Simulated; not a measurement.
# SrBi2O6, PBE: a self-consistent calculation at fixed positions

Program: an electronic-structure code (development build), plane waves with its own PAW datasets. The cell is a slab in vacuum. It was generated, and needn't be a real material.

## Input

Lengths are in Å, energies in eV and positions fractional. Keys for the starting density, mixing and convergence are left out.

```yaml
crystal:
  lattice:
    - [7.766048, 0.0, 0.0]
    - [2.040124, -5.293081, 0.0]
    - [0.0, 0.0, 18.0422362]
  atoms:
    - { symbol: Sr, position: [0.225894, 0.118933, 0.51610214] }
    - { symbol: Bi, position: [0.664251, 0.402016, 0.47688954] }
    - { symbol: Bi, position: [0.813979, 0.840669, 0.54160535] }
    - { symbol: O, position: [0.790384, 0.675185, 0.432089] }
    - { symbol: O, position: [0.923074, 0.106338, 0.4750289] }
    - { symbol: O, position: [0.067557, 0.552778, 0.567911] }
    - { symbol: O, position: [0.553842, 0.180951, 0.53219141] }
    - { symbol: O, position: [0.661714, 0.58188, 0.55423079] }
    - { symbol: O, position: [0.386893, 0.653919, 0.45170474] }
kpoints:
  mp_grid: { grid: [3, 4, 1], shift: [0.5, 0.0, 0.0] }
magnetization:
  spin_polarized: false
scf:
  occupations: { method: fermi_dirac }
hamiltonian:
  pseudopotentials: { kind: paw }
  xc: pbe
basis:
  ecutwfc: 420
```

## Result

- Free energy: -31732.4590 eV per cell, -3525.8288 eV per atom (its zero depends on the PAW datasets)
- Energy extrapolated to zero smearing: -31732.3371 eV per cell
- Valence electrons: 76
- k-points at the start of the run: 7
- Spin: not polarised

Electrons near each atom are the smooth valence density's integral over a sphere (radii in Å: Sr 1.40, Bi 1.40, O 0.95). The spheres may overlap, only waves up to 11 Å⁻¹ are summed, and the values aren't ionic charges.

| Atom | Electrons |
|---|---|
| Sr 1 | 7.93 |
| Bi 2 | 13.68 |
| Bi 3 | 12.80 |
| O 4 | 5.47 |
| O 5 | 5.58 |
| O 6 | 5.49 |
| O 7 | 5.61 |
| O 8 | 5.91 |
| O 9 | 5.42 |

Long-wave Fourier components of the smooth valence density, as its integral over the cell times exp(-iG·r), in electrons:

| h k l | d, Å | Re | Im |
|---|---|---|---|
| 0 0 1 | 18.042 | -72.1 | 3.03 |
| 0 0 2 | 9.021 | 61.5 | -5.44 |
| 1 0 0 | 7.246 | -1.33 | 23.9 |
| 1 0 1 | 6.724 | 1.55 | -20.3 |
| 1 0 -1 | 6.724 | 1.68 | -24.8 |
| 0 0 3 | 6.014 | -46.5 | 6.83 |
| 1 0 2 | 5.649 | -2.09 | 15.0 |
| 1 0 -2 | 5.649 | -2.60 | 23.0 |
| 0 1 0 | 5.293 | -7.41 | 4.07 |
| 1 1 0 | 5.272 | 1.07 | -0.84 |
| 0 1 1 | 5.079 | 5.83 | -1.73 |
| 0 1 -1 | 5.079 | 6.97 | -4.15 |
| 1 1 1 | 5.060 | -6.13 | -4.42 |
| 1 1 -1 | 5.060 | 2.67 | 6.46 |

This state isn't known to be the ground state.
